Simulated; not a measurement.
# Na2C2, B3LYP: a self-consistent calculation at fixed positions

Program: an electronic-structure code (development build), plane waves with its own PAW datasets. The cell is strained, with displaced atoms. It was generated, and needn't be a real material.

## Input

Lengths are in Å, energies in eV and positions fractional. Keys for the starting density, mixing and convergence are left out.

```yaml
crystal:
  lattice:
    - [-2.098989, 3.234872, 2.737238]
    - [4.168717, 0.002151, -0.025315]
    - [2.102275, 3.240659, -2.741558]
  atoms:
    - { symbol: Na, position: [0.250299, 0.008092, 0.248275] }
    - { symbol: Na, position: [0.753079, 0.997537, 0.760443] }
    - { symbol: C, position: [0.388505, 0.379462, 0.60867] }
    - { symbol: C, position: [0.613035, 0.613134, 0.391242] }
kpoints:
  mp_grid: { grid: [3, 3, 3], shift: [0, 0, 0] }
magnetization:
  spin_polarized: false
scf:
  occupations: { method: fermi_dirac, width: 0.1153 }
hamiltonian:
  pseudopotentials: { kind: paw }
  xc: b3lyp
basis:
  ecutwfc: 420
```

## Result

The hybrid ran on the mesh above. Its free energy and density were then corrected to a 4×6×4 mesh, by adding the change that a BLYP run showed between the two meshes.

- Free energy: -3483.4497 eV per cell, -870.8624 eV per atom (its zero depends on the PAW datasets)
- Valence electrons: 26
- k-points at the start of the run: 14
- Spin: not polarised

Electrons near each atom are the smooth valence density's integral over a sphere (radii in Å: Na 1.40, C 1.06). The spheres may overlap, only waves up to 11 Å⁻¹ are summed, and the values aren't ionic charges.

| Atom | Electrons |
|---|---|
| Na 1 | 8.27 |
| Na 2 | 8.27 |
| C 3 | 4.33 |
| C 4 | 4.33 |

Long-wave Fourier components of the smooth valence density, as its integral over the cell times exp(-iG·r), in electrons:

| h k l | d, Å | Re | Im |
|---|---|---|---|
| 0 0 1 | 4.174 | -4.30 | -0.02 |
| 1 0 0 | 4.168 | -4.63 | 0.02 |
| 0 1 1 | 3.507 | 5.80 | 0.14 |
| 1 -1 0 | 3.503 | 6.31 | -0.16 |
| 1 -1 -1 | 3.331 | 9.70 | 0.60 |
| 0 1 0 | 3.293 | 9.99 | -0.33 |
| 1 0 1 | 3.238 | -8.40 | 0.50 |
| 1 0 -1 | 2.727 | 13.4 | 0.21 |
| 0 1 2 | 2.324 | -14.4 | 0.79 |
| 2 -1 0 | 2.320 | -14.3 | 0.12 |
| 1 -1 1 | 2.309 | -14.1 | 0.30 |
| 1 1 1 | 2.309 | -14.1 | 0.61 |
| 1 -1 -2 | 2.164 | 1.00 | 0.01 |
| 2 -1 -1 | 2.162 | 0.69 | -0.02 |

This state isn't known to be the ground state.
